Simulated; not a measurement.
# Fe4O4Cl4, PBE +U: a self-consistent calculation at fixed positions

Program: an electronic-structure code (development build), plane waves with its own PAW datasets. The cell matches entry 1010309 of the Crystallography Open Database, at 1.032 times its volume per atom.

## Input

Lengths are in Å, energies in eV and positions fractional. Keys for the starting density, mixing and convergence are left out.

```yaml
crystal:
  lattice:
    - [3.78970994, 8.03418506, 0.0]
    - [3.78970994, -8.03418506, 0.0]
    - [0.0, 0.0, 3.33494474]
  atoms:
    - { symbol: Fe, position: [0.0485, 0.9515, 0.5] }
    - { symbol: Fe, position: [0.5485, 0.4515, 0.5] }
    - { symbol: Fe, position: [0.2015, 0.2985, 0.0] }
    - { symbol: Fe, position: [0.7015, 0.7985, 0.0] }
    - { symbol: O, position: [0.4585, 0.5415, 0.0] }
    - { symbol: O, position: [0.9585, 0.0415, 0.0] }
    - { symbol: O, position: [0.2915, 0.2085, 0.5] }
    - { symbol: O, position: [0.7915, 0.7085, 0.5] }
    - { symbol: Cl, position: [0.1525, 0.8475, 0.0] }
    - { symbol: Cl, position: [0.6525, 0.3475, 0.0] }
    - { symbol: Cl, position: [0.0975, 0.4025, 0.5] }
    - { symbol: Cl, position: [0.5975, 0.9025, 0.5] }
kpoints:
  mp_grid: { grid: [3, 3, 5], shift: [0.5, 0.5, 0.0] }
magnetization:
  spin_polarized: true
scf:
  occupations: { method: gaussian, width: 0.0209 }
hamiltonian:
  pseudopotentials: { kind: paw }
  xc: pbe
  hubbard:
    projectors: all-electron-ortho-atomic
    sites: [{ species: Fe, l: d, u_eff: 2.07 }]
basis:
  ecutwfc: 420
```

## Result

- Free energy: -24507.0546 eV per cell, -2042.2546 eV per atom (its zero depends on the PAW datasets)
- Energy extrapolated to zero smearing: -24507.0546 eV per cell
- Valence electrons: 116
- k-points at the start of the run: 23 (the crystal's symmetry wasn't imposed)
- Spin: collinear
- Total spin moment of the cell: about 0.0 μB

Electrons near each atom are the smooth valence density's integral over a sphere (radii in Å: Fe 1.40, O 0.95, Cl 1.28). The spheres may overlap, only waves up to 11 Å⁻¹ are summed, and the values aren't ionic charges. The spin moments are the program's own, from other spheres that don't overlap.

| Atom | Electrons | Spin moment, μB |
|---|---|---|
| Fe 1 | 15.78 | 3.62 |
| Fe 2 | 15.78 | -3.62 |
| Fe 3 | 15.78 | 3.62 |
| Fe 4 | 15.78 | -3.62 |
| O 5 | 5.71 | -0.16 |
| O 6 | 5.71 | 0.16 |
| O 7 | 5.71 | 0.16 |
| O 8 | 5.71 | -0.16 |
| Cl 9 | 6.24 | 0.21 |
| Cl 10 | 6.24 | -0.21 |
| Cl 11 | 6.24 | 0.21 |
| Cl 12 | 6.24 | -0.21 |

Long-wave Fourier components of the smooth valence density, as its integral over the cell times exp(-iG·r), in electrons:

| h k l | d, Å | Re | Im |
|---|---|---|---|
| 1 -1 0 | 8.034 | 60.4 | 0.00 |
| 2 -2 0 | 4.017 | 13.0 | 0.00 |
| 0 2 0 | 3.428 | 0.00 | 33.1 |
| 2 0 0 | 3.428 | 0.00 | -33.1 |
| 1 -1 1 | 3.080 | 0.00 | 21.2 |
| 1 -1 -1 | 3.080 | 0.00 | 21.2 |
| 1 -3 0 | 2.757 | 0.00 | -17.9 |
| 3 -1 0 | 2.757 | 0.00 | -17.9 |
| 3 -3 0 | 2.678 | -0.64 | 0.00 |
| 2 -2 1 | 2.566 | 0.00 | 58.8 |
| 2 -2 -1 | 2.566 | 0.00 | 58.8 |
| 1 1 1 | 2.504 | -14.2 | 0.00 |
| 1 1 -1 | 2.504 | -14.2 | 0.00 |
| 0 2 1 | 2.390 | -21.8 | 0.00 |

This state isn't known to be the ground state.
